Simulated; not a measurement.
# Hg2Nd2Cs2Au6, PBE: a self-consistent calculation at fixed positions

Program: an electronic-structure code (development build), plane waves with its own PAW datasets. The cell is a known structure type with other elements put in, then strained and with its atoms displaced. It was generated, and needn't be a real material.

## Input

Lengths are in Å, energies in eV and positions fractional. Keys for the starting density, mixing and convergence are left out.

```yaml
crystal:
  lattice:
    - [4.022867, -0.081896, -0.030907]
    - [2.160974, -8.055589, -0.253191]
    - [0.080111, -0.337478, -10.610954]
  atoms:
    - { symbol: Hg, position: [0.446392, 0.089985, 0.752677] }
    - { symbol: Hg, position: [0.547691, 0.907839, 0.248433] }
    - { symbol: Nd, position: [0.996933, 0.002425, 0.998635] }
    - { symbol: Nd, position: [0.995837, 0.00184, 0.505445] }
    - { symbol: Cs, position: [0.737201, 0.513961, 0.749072] }
    - { symbol: Cs, position: [0.24758, 0.483164, 0.250359] }
    - { symbol: Au, position: [0.365851, 0.243881, 0.946422] }
    - { symbol: Au, position: [0.628472, 0.752189, 0.449108] }
    - { symbol: Au, position: [0.635496, 0.743394, 0.047988] }
    - { symbol: Au, position: [0.378836, 0.244234, 0.549587] }
    - { symbol: Au, position: [0.052524, 0.871742, 0.748497] }
    - { symbol: Au, position: [0.932599, 0.114986, 0.252495] }
kpoints:
  mp_grid: { grid: [5, 3, 2], shift: [0.5, 0.5, 0.5] }
magnetization:
  spin_polarized: false
scf:
  occupations: { method: fermi_dirac }
  lower_state_search: "off"
hamiltonian:
  pseudopotentials: { kind: paw }
  xc: pbe
basis:
  ecutwfc: 420
```

## Result

- Free energy: -132522.8520 eV per cell, -11043.5710 eV per atom (its zero depends on the PAW datasets)
- Energy extrapolated to zero smearing: -132522.1258 eV per cell
- Valence electrons: 200
- k-points at the start of the run: 15
- Spin: not polarised

Electrons near each atom are the smooth valence density's integral over a sphere (radii in Å: Hg 1.40, Nd 1.40, Cs 1.40, Au 1.40). The spheres may overlap, only waves up to 11 Å⁻¹ are summed, and the values aren't ionic charges.

| Atom | Electrons |
|---|---|
| Hg 1 | 19.01 |
| Hg 2 | 18.99 |
| Nd 3 | 11.66 |
| Nd 4 | 11.70 |
| Cs 5 | 6.70 |
| Cs 6 | 6.70 |
| Au 7 | 17.98 |
| Au 8 | 17.98 |
| Au 9 | 17.89 |
| Au 10 | 17.99 |
| Au 11 | 17.97 |
| Au 12 | 17.99 |

Long-wave Fourier components of the smooth valence density, as its integral over the cell times exp(-iG·r), in electrons:

| h k l | d, Å | Re | Im |
|---|---|---|---|
| 0 0 1 | 10.595 | -0.04 | 1.02 |
| 0 1 0 | 7.998 | 67.2 | 0.83 |
| 0 1 1 | 6.580 | 15.0 | 0.35 |
| 0 1 -1 | 6.205 | -16.3 | 0.00 |
| 0 0 2 | 5.298 | -5.23 | 0.96 |
| 0 1 2 | 4.546 | -17.5 | -0.35 |
| 0 1 -2 | 4.298 | -19.9 | -1.16 |
| 0 2 0 | 3.999 | -17.0 | -2.98 |
| 1 1 0 | 3.935 | -28.0 | 1.18 |
| 1 0 0 | 3.864 | -23.9 | 1.61 |
| 0 2 1 | 3.819 | 1.40 | -3.49 |
| 1 1 1 | 3.723 | -22.0 | -1.76 |
| 0 2 -1 | 3.668 | -1.00 | 0.30 |
| 1 1 -1 | 3.655 | 19.2 | -0.45 |

This state isn't known to be the ground state.
